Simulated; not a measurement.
# Ir4Th2, r2SCAN: a self-consistent calculation at fixed positions

Program: an electronic-structure code (development build), plane waves with its own PAW datasets. The cell is a known structure type with other elements put in, at an estimated volume. It was generated, and needn't be a real material.

## Input

Lengths are in Å, energies in eV and positions fractional. Keys for the starting density, mixing and convergence are left out.

```yaml
crystal:
  lattice:
    - [0.0, 3.815117, 3.815117]
    - [3.815117, 0.0, 3.815117]
    - [3.815117, 3.815117, 0.0]
  atoms:
    - { symbol: Ir, position: [0.625, 0.625, 0.625] }
    - { symbol: Ir, position: [0.125, 0.625, 0.625] }
    - { symbol: Ir, position: [0.625, 0.625, 0.125] }
    - { symbol: Ir, position: [0.625, 0.125, 0.625] }
    - { symbol: Th, position: [0.0, 0.0, 0.0] }
    - { symbol: Th, position: [0.25, 0.25, 0.25] }
kpoints:
  mp_grid: { grid: [4, 4, 4], shift: [0.0, 0.0, 0.0] }
magnetization:
  spin_polarized: false
scf:
  occupations: { method: fermi_dirac }
  lower_state_search: "off"
hamiltonian:
  pseudopotentials: { kind: paw }
  xc: r2scan
basis:
  ecutwfc: 500
```

## Result

- Free energy: -74289.2362 eV per cell, -12381.5394 eV per atom (its zero depends on the PAW datasets)
- Energy extrapolated to zero smearing: -74289.1487 eV per cell
- Valence electrons: 92
- k-points at the start of the run: 8
- Spin: not polarised

Electrons near each atom are the smooth valence density's integral over a sphere (radii in Å: Ir 1.40, Th 1.40). The spheres may overlap, only waves up to 11 Å⁻¹ are summed, and the values aren't ionic charges.

| Atom | Electrons |
|---|---|
| Ir 1 | 16.21 |
| Ir 2 | 16.21 |
| Ir 3 | 16.21 |
| Ir 4 | 16.21 |
| Th 5 | 8.69 |
| Th 6 | 8.69 |

Long-wave Fourier components of the smooth valence density, as its integral over the cell times exp(-iG·r), in electrons:

| h k l | d, Å | Re | Im |
|---|---|---|---|
| 0 0 1 | 4.405 | -11.8 | 11.8 |
| 0 1 0 | 4.405 | -11.8 | 11.8 |
| 1 0 0 | 4.405 | -11.8 | 11.8 |
| 1 1 1 | 4.405 | -11.8 | -11.8 |
| 1 2 1 | 2.698 | 5.77 | 0.00 |
| 2 1 1 | 2.698 | 5.77 | 0.00 |
| 0 1 -1 | 2.698 | 5.77 | 0.00 |
| 1 0 -1 | 2.698 | 5.77 | 0.00 |
| 1 1 2 | 2.698 | 5.77 | 0.00 |
| 1 -1 0 | 2.698 | 5.77 | 0.00 |
| 0 1 2 | 2.301 | 12.1 | 12.1 |
| 0 2 1 | 2.301 | 12.1 | 12.1 |
| 1 0 2 | 2.301 | 12.1 | 12.1 |
| 1 1 -1 | 2.301 | 12.1 | -12.1 |

This state isn't known to be the ground state.
